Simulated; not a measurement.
# Pt3In, PBE: a self-consistent calculation at fixed positions

Program: an electronic-structure code (development build), plane waves with its own PAW datasets. The cell is strained, with displaced atoms. It was generated, and needn't be a real material.

## Input

Lengths are in Å, energies in eV and positions fractional. Keys for the starting density, mixing and convergence are left out.

```yaml
crystal:
  lattice:
    - [4.037836, 0.025082, -0.017725]
    - [0.025082, 4.044488, 0.000291]
    - [-0.017725, 0.000291, 4.012464]
  atoms:
    - { symbol: Pt, position: [0.511772, 0.480907, 0.00744] }
    - { symbol: Pt, position: [0.993576, 0.505738, 0.517633] }
    - { symbol: Pt, position: [0.505906, 0.993957, 0.50639] }
    - { symbol: In, position: [0.013317, 0.995055, 0.991321] }
kpoints:
  mp_grid: { grid: [5, 5, 5], shift: [0.0, 0.0, 0.5] }
magnetization:
  spin_polarized: false
scf:
  occupations: { method: fermi_dirac }
  lower_state_search: "off"
hamiltonian:
  pseudopotentials: { kind: paw }
  xc: pbe
basis:
  ecutwfc: 420
```

## Result

- Free energy: -43168.2656 eV per cell, -10792.0664 eV per atom (its zero depends on the PAW datasets)
- Energy extrapolated to zero smearing: -43168.2156 eV per cell
- Valence electrons: 67
- k-points at the start of the run: 63
- Spin: not polarised

Electrons near each atom are the smooth valence density's integral over a sphere (radii in Å: Pt 1.40, In 1.40). The spheres may overlap, only waves up to 11 Å⁻¹ are summed, and the values aren't ionic charges.

| Atom | Electrons |
|---|---|
| Pt 1 | 17.00 |
| Pt 2 | 17.01 |
| Pt 3 | 17.01 |
| In 4 | 11.65 |

Long-wave Fourier components of the smooth valence density, as its integral over the cell times exp(-iG·r), in electrons:

| h k l | d, Å | Re | Im |
|---|---|---|---|
| 0 1 0 | 4.044 | -4.05 | -0.33 |
| 1 0 0 | 4.037 | -4.13 | 1.25 |
| 0 0 1 | 4.012 | -4.06 | 1.91 |
| 1 1 0 | 2.875 | -3.19 | 0.05 |
| 1 0 -1 | 2.859 | -3.09 | -2.25 |
| 0 1 1 | 2.849 | -3.24 | -1.64 |
| 0 1 -1 | 2.848 | -2.98 | -1.92 |
| 1 -1 0 | 2.840 | -3.30 | -2.83 |
| 1 0 1 | 2.834 | -3.04 | 0.97 |
| 1 1 -1 | 2.344 | 30.1 | 1.40 |
| 1 1 1 | 2.330 | 30.0 | -1.18 |
| 1 -1 -1 | 2.325 | 29.6 | -0.93 |
| 1 -1 1 | 2.311 | 29.4 | -3.45 |
| 0 2 0 | 2.022 | 24.1 | 1.87 |

This state isn't known to be the ground state.
